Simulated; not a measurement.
# P10Gd2, PBE: a self-consistent calculation at fixed positions

Program: an electronic-structure code (development build), plane waves with its own PAW datasets. The cell matches entry 1527792 of the Crystallography Open Database, at 0.991 times its volume per atom.

## Input

Lengths are in Å, energies in eV and positions fractional. Keys for the starting density, mixing and convergence are left out.

```yaml
crystal:
  lattice:
    - [4.912933, 0.0, 0.0]
    - [0.0, 9.41712, 0.0]
    - [-1.166024, 0.0, 5.225056]
  atoms:
    - { symbol: P, position: [0.2805, 0.25, 0.8989] }
    - { symbol: P, position: [0.7195, 0.75, 0.1011] }
    - { symbol: P, position: [0.3824, 0.5912, 0.0435] }
    - { symbol: P, position: [0.6176, 0.0912, 0.9565] }
    - { symbol: P, position: [0.6176, 0.4088, 0.9565] }
    - { symbol: P, position: [0.3824, 0.9088, 0.0435] }
    - { symbol: P, position: [0.2868, 0.5308, 0.4029] }
    - { symbol: P, position: [0.7132, 0.0308, 0.5971] }
    - { symbol: P, position: [0.7132, 0.4692, 0.5971] }
    - { symbol: P, position: [0.2868, 0.9692, 0.4029] }
    - { symbol: Gd, position: [0.0096, 0.25, 0.351] }
    - { symbol: Gd, position: [0.9904, 0.75, 0.649] }
kpoints:
  mp_grid: { grid: [4, 2, 4], shift: [0.0, 0.0, 0.5] }
magnetization:
  spin_polarized: false
scf:
  occupations: { method: fermi_dirac }
  lower_state_search: "off"
hamiltonian:
  pseudopotentials: { kind: paw }
  xc: pbe
basis:
  ecutwfc: 420
```

## Result

- Free energy: -26213.3417 eV per cell, -2184.4451 eV per atom (its zero depends on the PAW datasets)
- Energy extrapolated to zero smearing: -26212.4843 eV per cell
- Valence electrons: 86
- k-points at the start of the run: 16
- Spin: not polarised

Electrons near each atom are the smooth valence density's integral over a sphere (radii in Å: P 1.39, Gd 1.40). The spheres may overlap, only waves up to 11 Å⁻¹ are summed, and the values aren't ionic charges.

| Atom | Electrons |
|---|---|
| P 1 | 4.71 |
| P 2 | 4.71 |
| P 3 | 4.95 |
| P 4 | 4.95 |
| P 5 | 4.95 |
| P 6 | 4.95 |
| P 7 | 4.73 |
| P 8 | 4.73 |
| P 9 | 4.73 |
| P 10 | 4.73 |
| Gd 11 | 15.82 |
| Gd 12 | 15.82 |

Long-wave Fourier components of the smooth valence density, as its integral over the cell times exp(-iG·r), in electrons:

| h k l | d, Å | Re | Im |
|---|---|---|---|
| 0 0 1 | 5.225 | -9.64 | 0.00 |
| 1 0 0 | 4.795 | 14.1 | 0.00 |
| 0 2 0 | 4.709 | -17.0 | 0.00 |
| 0 1 1 | 4.569 | -15.1 | 0.00 |
| 0 1 -1 | 4.569 | 15.1 | 0.00 |
| 1 1 0 | 4.273 | -0.88 | 0.00 |
| 1 -1 0 | 4.273 | 0.88 | 0.00 |
| 1 0 -1 | 3.993 | -15.6 | 0.00 |
| 1 1 -1 | 3.676 | 20.4 | 0.00 |
| 1 -1 -1 | 3.676 | -20.4 | 0.00 |
| 0 2 1 | 3.498 | 6.69 | 0.00 |
| 0 2 -1 | 3.498 | 6.69 | 0.00 |
| 1 2 0 | 3.360 | -26.6 | 0.00 |
| 1 -2 0 | 3.360 | -26.6 | 0.00 |

This state isn't known to be the ground state.
